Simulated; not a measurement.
# OsF6Na, a composed functional: a self-consistent calculation at fixed positions

Program: an electronic-structure code (development build), plane waves with its own PAW datasets. The cell is a known structure type with other elements put in, then strained and with its atoms displaced. It was generated, and needn't be a real material.

## Input

Lengths are in Å, energies in eV and positions fractional. Keys for the starting density, mixing and convergence are left out.

```yaml
crystal:
  lattice:
    - [4.814059, 0.005674, 0.002807]
    - [-0.596065, 4.782057, 0.004092]
    - [-0.599742, -0.679478, 4.75017]
  atoms:
    - { symbol: Os, position: [0.009425, 0.991988, 0.991717] }
    - { symbol: F, position: [0.71542, 0.790212, 0.084508] }
    - { symbol: F, position: [0.104343, 0.708378, 0.790421] }
    - { symbol: F, position: [0.778428, 0.105618, 0.716239] }
    - { symbol: F, position: [0.279138, 0.191237, 0.895334] }
    - { symbol: F, position: [0.909645, 0.287244, 0.208488] }
    - { symbol: F, position: [0.199426, 0.890071, 0.27558] }
    - { symbol: Na, position: [0.505143, 0.506045, 0.510928] }
kpoints:
  mp_grid: { grid: [4, 4, 4], shift: [0.0, 0.5, 0.0] }
magnetization:
  spin_polarized: false
scf:
  occupations: { method: gaussian, width: 0.0869 }
  lower_state_search: "off"
hamiltonian:
  pseudopotentials: { kind: paw }
  xc: { exchange: { slater: 0.37, rpbe: 0.63 }, correlation: pbe }
basis:
  ecutwfc: 420
```

## Result

- Free energy: -17538.6240 eV per cell, -2192.3280 eV per atom (its zero depends on the PAW datasets)
- Energy extrapolated to zero smearing: -17538.5877 eV per cell
- Valence electrons: 67
- k-points at the start of the run: 32
- Spin: not polarised

Electrons near each atom are the smooth valence density's integral over a sphere (radii in Å: Os 1.40, F 0.96, Na 1.40). The spheres may overlap, only waves up to 11 Å⁻¹ are summed, and the values aren't ionic charges.

| Atom | Electrons |
|---|---|
| Os 1 | 18.22 |
| F 2 | 6.85 |
| F 3 | 6.89 |
| F 4 | 6.80 |
| F 5 | 6.94 |
| F 6 | 6.80 |
| F 7 | 6.89 |
| Na 8 | 8.06 |

Long-wave Fourier components of the smooth valence density, as its integral over the cell times exp(-iG·r), in electrons:

| h k l | d, Å | Re | Im |
|---|---|---|---|
| 0 0 1 | 4.751 | 15.9 | 1.76 |
| 0 1 0 | 4.735 | 15.2 | 1.20 |
| 1 0 0 | 4.730 | 15.6 | -0.65 |
| 0 1 -1 | 3.618 | 15.4 | 0.43 |
| 1 0 -1 | 3.616 | 15.5 | 0.21 |
| 1 -1 0 | 3.608 | 13.7 | -1.20 |
| 0 1 1 | 3.140 | 18.6 | 1.34 |
| 1 0 1 | 3.138 | 17.6 | -1.81 |
| 1 1 0 | 3.135 | 17.7 | -0.78 |
| 1 1 -1 | 2.874 | 7.92 | -0.74 |
| 1 -1 -1 | 2.874 | 8.21 | -1.51 |
| 1 -1 1 | 2.873 | 8.60 | -0.81 |
| 1 1 1 | 2.417 | -20.9 | -0.42 |
| 0 0 2 | 2.376 | -0.73 | -0.17 |

This state isn't known to be the ground state.
